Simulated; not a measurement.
# KF3Cr, HSE06: a self-consistent calculation at fixed positions

Program: an electronic-structure code (development build), plane waves with its own PAW datasets. The cell is a known structure type with other elements put in, at an estimated volume. It was generated, and needn't be a real material.

## Input

Lengths are in Å, energies in eV and positions fractional. Keys for the starting density, mixing and convergence are left out.

```yaml
crystal:
  lattice:
    - [4.073673, 0.0, 0.0]
    - [0.0, 4.073673, 0.0]
    - [0.0, 0.0, 4.073673]
  atoms:
    - { symbol: K, position: [0.0, 0.0, 0.0] }
    - { symbol: F, position: [0.0, 0.5, 0.5] }
    - { symbol: F, position: [0.5, 0.0, 0.5] }
    - { symbol: F, position: [0.5, 0.5, 0.0] }
    - { symbol: Cr, position: [0.5, 0.5, 0.5], spin: 3.0 }
kpoints:
  mp_grid: { grid: [5, 5, 5], shift: [0, 0, 0] }
magnetization:
  spin_polarized: true
scf:
  occupations: { method: fermi_dirac }
hamiltonian:
  pseudopotentials: { kind: paw }
  xc: hse06
basis:
  ecutwfc: 420
```

## Result

- Free energy: -7344.9402 eV per cell, -1468.9880 eV per atom (its zero depends on the PAW datasets)
- Energy extrapolated to zero smearing: -7344.9401 eV per cell
- Valence electrons: 44
- k-points at the start of the run: 10
- Spin: collinear
- Total spin moment of the cell: about 4.0 μB

Electrons near each atom are the smooth valence density's integral over a sphere (radii in Å: K 1.40, F 0.96, Cr 1.40). The spheres may overlap, only waves up to 11 Å⁻¹ are summed, and the values aren't ionic charges. The spin moments are the program's own, from other spheres that don't overlap.

| Atom | Electrons | Spin moment, μB |
|---|---|---|
| K 1 | 7.83 | 0.00 |
| F 2 | 6.79 | 0.06 |
| F 3 | 6.79 | 0.06 |
| F 4 | 6.78 | 0.01 |
| Cr 5 | 13.52 | 3.21 |

Long-wave Fourier components of the smooth valence density, as its integral over the cell times exp(-iG·r), in electrons:

| h k l | d, Å | Re | Im |
|---|---|---|---|
| 0 0 1 | 4.074 | -10.9 | 0.00 |
| 0 1 0 | 4.074 | -10.8 | 0.00 |
| 1 0 0 | 4.074 | -10.8 | 0.00 |
| 0 1 1 | 2.881 | 8.62 | 0.00 |
| 0 1 -1 | 2.881 | 8.62 | 0.00 |
| 1 0 1 | 2.881 | 8.62 | 0.00 |
| 1 0 -1 | 2.881 | 8.62 | 0.00 |
| 1 1 0 | 2.881 | 8.52 | 0.00 |
| 1 -1 0 | 2.881 | 8.52 | 0.00 |
| 1 1 1 | 2.352 | 10.0 | 0.00 |
| 1 1 -1 | 2.352 | 10.0 | 0.00 |
| 1 -1 1 | 2.352 | 10.0 | 0.00 |
| 1 -1 -1 | 2.352 | 10.0 | 0.00 |
| 0 0 2 | 2.037 | 22.4 | 0.00 |

A later search on this cell and these settings reached a state 12 meV per atom lower, so the state above isn't the ground state. A hybrid can settle in a wrong state on a partly filled d or f shell, so these values are doubtful.
